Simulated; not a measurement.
# Na3Pd3Sb2, a composed functional: a self-consistent calculation at fixed positions

Program: an electronic-structure code (development build), plane waves with its own PAW datasets. The cell is a known structure type with other elements put in, at an estimated volume. It was generated, and needn't be a real material.

## Input

Lengths are in Å, energies in eV and positions fractional. Keys for the starting density, mixing and convergence are left out.

```yaml
crystal:
  lattice:
    - [5.599125, 0.0, 0.0]
    - [-2.799562, 4.848988, 0.0]
    - [-2.799562, 1.616329, 6.480214]
  atoms:
    - { symbol: Na, position: [0.5, 0.5, 0.5] }
    - { symbol: Pd, position: [0.5, 0.0, 0.0] }
    - { symbol: Pd, position: [0.0, 0.5, 0.0] }
    - { symbol: Pd, position: [0.5, 0.5, 0.0] }
    - { symbol: Sb, position: [0.2423, 0.7577, 0.7269] }
    - { symbol: Sb, position: [0.7577, 0.2423, 0.2731] }
    - { symbol: Na, position: [0.0807, 0.9193, 0.2421] }
    - { symbol: Na, position: [0.9193, 0.0807, 0.7579] }
kpoints:
  mp_grid: { grid: [2, 2, 2], shift: [0, 0, 0] }
magnetization:
  spin_polarized: false
scf:
  occupations: { method: fermi_dirac }
hamiltonian:
  pseudopotentials: { kind: paw }
  xc:
    exchange: pbe
    correlation: pbe
    exx: { coeff: 0.423, omega: 0.283 }
basis:
  ecutwfc: 420
```

## Result

The hybrid ran on the mesh above. Its free energy and density were then corrected to a 4×4×3 mesh, by adding the change that a PBE run showed between the two meshes.

- Free energy: -38377.3512 eV per cell, -4797.1689 eV per atom (its zero depends on the PAW datasets)
- Valence electrons: 111
- k-points at the start of the run: 4
- Spin: not polarised

Electrons near each atom are the smooth valence density's integral over a sphere (radii in Å: Na 1.40, Pd 1.40, Sb 1.40). The spheres may overlap, only waves up to 11 Å⁻¹ are summed, and the values aren't ionic charges.

| Atom | Electrons |
|---|---|
| Na 1 | 8.17 |
| Pd 2 | 17.64 |
| Pd 3 | 17.64 |
| Pd 4 | 17.63 |
| Sb 5 | 13.52 |
| Sb 6 | 13.52 |
| Na 7 | 8.30 |
| Na 8 | 8.30 |

Long-wave Fourier components of the smooth valence density, as its integral over the cell times exp(-iG·r), in electrons:

| h k l | d, Å | Re | Im |
|---|---|---|---|
| 0 0 1 | 6.480 | 37.8 | 0.00 |
| 1 0 0 | 4.705 | -8.05 | 0.00 |
| 1 -1 -1 | 4.705 | -8.05 | 0.00 |
| 0 1 0 | 4.705 | -8.05 | 0.00 |
| 1 0 -1 | 4.339 | -21.7 | 0.00 |
| 1 -1 0 | 4.339 | -21.7 | 0.00 |
| 0 1 1 | 4.339 | -21.7 | 0.00 |
| 1 0 1 | 3.433 | 7.18 | 0.00 |
| 1 -1 -2 | 3.433 | 7.17 | 0.00 |
| 0 1 -1 | 3.433 | 7.18 | 0.00 |
| 0 0 2 | 3.240 | 12.3 | 0.00 |
| 1 0 -2 | 3.033 | -25.0 | 0.00 |
| 0 1 2 | 3.033 | -25.0 | 0.00 |
| 1 -1 1 | 3.033 | -25.0 | 0.00 |

This state isn't known to be the ground state.
